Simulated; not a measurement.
# ClZr, a composed functional: a self-consistent calculation at fixed positions

Program: an electronic-structure code (development build), plane waves with its own PAW datasets. The cell is a known structure type with other elements put in, at an estimated volume. It was generated, and needn't be a real material.

## Input

Lengths are in Å, energies in eV and positions fractional. Keys for the starting density, mixing and convergence are left out.

```yaml
crystal:
  lattice:
    - [0.0, 2.686083, 2.686083]
    - [2.686083, 0.0, 2.686083]
    - [2.686083, 2.686083, 0.0]
  atoms:
    - { symbol: Cl, position: [0.0, 0.0, 0.0] }
    - { symbol: Zr, position: [0.5, 0.5, 0.5] }
kpoints:
  mp_grid: { grid: [6, 6, 6], shift: [0.0, 0.0, 0.0] }
magnetization:
  spin_polarized: false
scf:
  occupations: { method: gaussian, width: 0.2423 }
  lower_state_search: "off"
hamiltonian:
  pseudopotentials: { kind: paw }
  xc: { exchange: pbe, correlation: none }
basis:
  ecutwfc: 420
```

## Result

- Free energy: -5189.4147 eV per cell, -2594.7074 eV per atom (its zero depends on the PAW datasets)
- Energy extrapolated to zero smearing: -5189.3931 eV per cell
- Valence electrons: 19
- k-points at the start of the run: 16
- Spin: not polarised

Electrons near each atom are the smooth valence density's integral over a sphere (radii in Å: Cl 1.28, Zr 1.40). The spheres may overlap, only waves up to 11 Å⁻¹ are summed, and the values aren't ionic charges.

| Atom | Electrons |
|---|---|
| Cl 1 | 6.46 |
| Zr 2 | 10.09 |

Long-wave Fourier components of the smooth valence density, as its integral over the cell times exp(-iG·r), in electrons:

| h k l | d, Å | Re | Im |
|---|---|---|---|
| 0 0 1 | 3.102 | -2.56 | 0.00 |
| 0 1 0 | 3.102 | -2.56 | 0.00 |
| 1 0 0 | 3.102 | -2.56 | 0.00 |
| 1 1 1 | 3.102 | -2.56 | 0.00 |
| 0 1 1 | 2.686 | 8.05 | 0.00 |
| 1 0 1 | 2.686 | 8.05 | 0.00 |
| 1 1 0 | 2.686 | 8.05 | 0.00 |
| 0 1 -1 | 1.899 | 4.04 | 0.00 |
| 1 0 -1 | 1.899 | 4.04 | 0.00 |
| 1 1 2 | 1.899 | 4.04 | 0.00 |
| 1 -1 0 | 1.899 | 4.04 | 0.00 |
| 1 2 1 | 1.899 | 4.04 | 0.00 |
| 2 1 1 | 1.899 | 4.04 | 0.00 |
| 0 1 2 | 1.620 | -1.36 | 0.00 |

This state isn't known to be the ground state.
